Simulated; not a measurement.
# Tm3SiMn3Ga2, a composed functional: a self-consistent calculation at fixed positions

Program: an electronic-structure code (development build), plane waves with its own PAW datasets. The cell is a slab in vacuum. It was generated, and needn't be a real material.

## Input

Lengths are in Å, energies in eV and positions fractional. Keys for the starting density, mixing and convergence are left out.

```yaml
crystal:
  lattice:
    - [6.882738, 0.0, 0.0]
    - [3.457939, 5.975655, 0.0]
    - [0.0, 0.0, 19.186786]
  atoms:
    - { symbol: Tm, position: [0.586, 0.420387, 0.44592954] }
    - { symbol: Tm, position: [0.432398, 0.985842, 0.44443857] }
    - { symbol: Tm, position: [0.004896, 0.571276, 0.44301323] }
    - { symbol: Si, position: [0.002318, 0.996543, 0.44375872] }
    - { symbol: Mn, position: [0.252809, 0.766335, 0.55654272] }
    - { symbol: Mn, position: [0.773386, 0.993943, 0.55433868] }
    - { symbol: Mn, position: [0.011061, 0.238383, 0.55631746] }
    - { symbol: Ga, position: [0.355856, 0.304413, 0.55698677] }
    - { symbol: Ga, position: [0.698165, 0.647603, 0.5558653] }
kpoints:
  mp_grid: { grid: [3, 3, 1], shift: [0.0, 0.0, 0.0] }
magnetization:
  spin_polarized: false
scf:
  occupations: { method: fermi_dirac }
  lower_state_search: "off"
hamiltonian:
  pseudopotentials: { kind: paw }
  xc: { exchange: { pbe: 0.5, slater: 0.5 }, correlation: lyp }
efield:
  axis: 3
  dipole_correction: true
basis:
  ecutwfc: 420
```

## Result

- Free energy: -57874.2804 eV per cell, -6430.4756 eV per atom (its zero depends on the PAW datasets)
- Energy extrapolated to zero smearing: -57873.4623 eV per cell
- Valence electrons: 144
- k-points at the start of the run: 5
- Spin: not polarised

Electrons near each atom are the smooth valence density's integral over a sphere (radii in Å: Tm 1.40, Si 1.40, Mn 1.40, Ga 1.40). The spheres may overlap, only waves up to 11 Å⁻¹ are summed, and the values aren't ionic charges.

| Atom | Electrons |
|---|---|
| Tm 1 | 20.87 |
| Tm 2 | 20.87 |
| Tm 3 | 20.87 |
| Si 4 | 3.10 |
| Mn 5 | 14.07 |
| Mn 6 | 14.18 |
| Mn 7 | 14.18 |
| Ga 8 | 11.95 |
| Ga 9 | 11.99 |

Long-wave Fourier components of the smooth valence density, as its integral over the cell times exp(-iG·r), in electrons:

| h k l | d, Å | Re | Im |
|---|---|---|---|
| 0 0 1 | 19.187 | -134 | -0.36 |
| 0 0 2 | 9.593 | 105 | 0.42 |
| 0 0 3 | 6.396 | -64.9 | -0.18 |
| 0 1 0 | 5.976 | -7.97 | -0.26 |
| 1 1 0 | 5.971 | -10.4 | -2.91 |
| 1 0 0 | 5.957 | -8.36 | 2.24 |
| 0 1 1 | 5.705 | 8.40 | 6.11 |
| 0 1 -1 | 5.705 | 6.50 | -5.56 |
| 1 1 1 | 5.702 | 9.81 | 7.85 |
| 1 1 -1 | 5.702 | 9.43 | -2.44 |
| 1 0 1 | 5.689 | 8.31 | 3.10 |
| 1 0 -1 | 5.689 | 7.63 | -7.51 |
| 0 1 2 | 5.072 | -7.63 | -11.2 |
| 0 1 -2 | 5.072 | -4.28 | 10.5 |

This state isn't known to be the ground state.
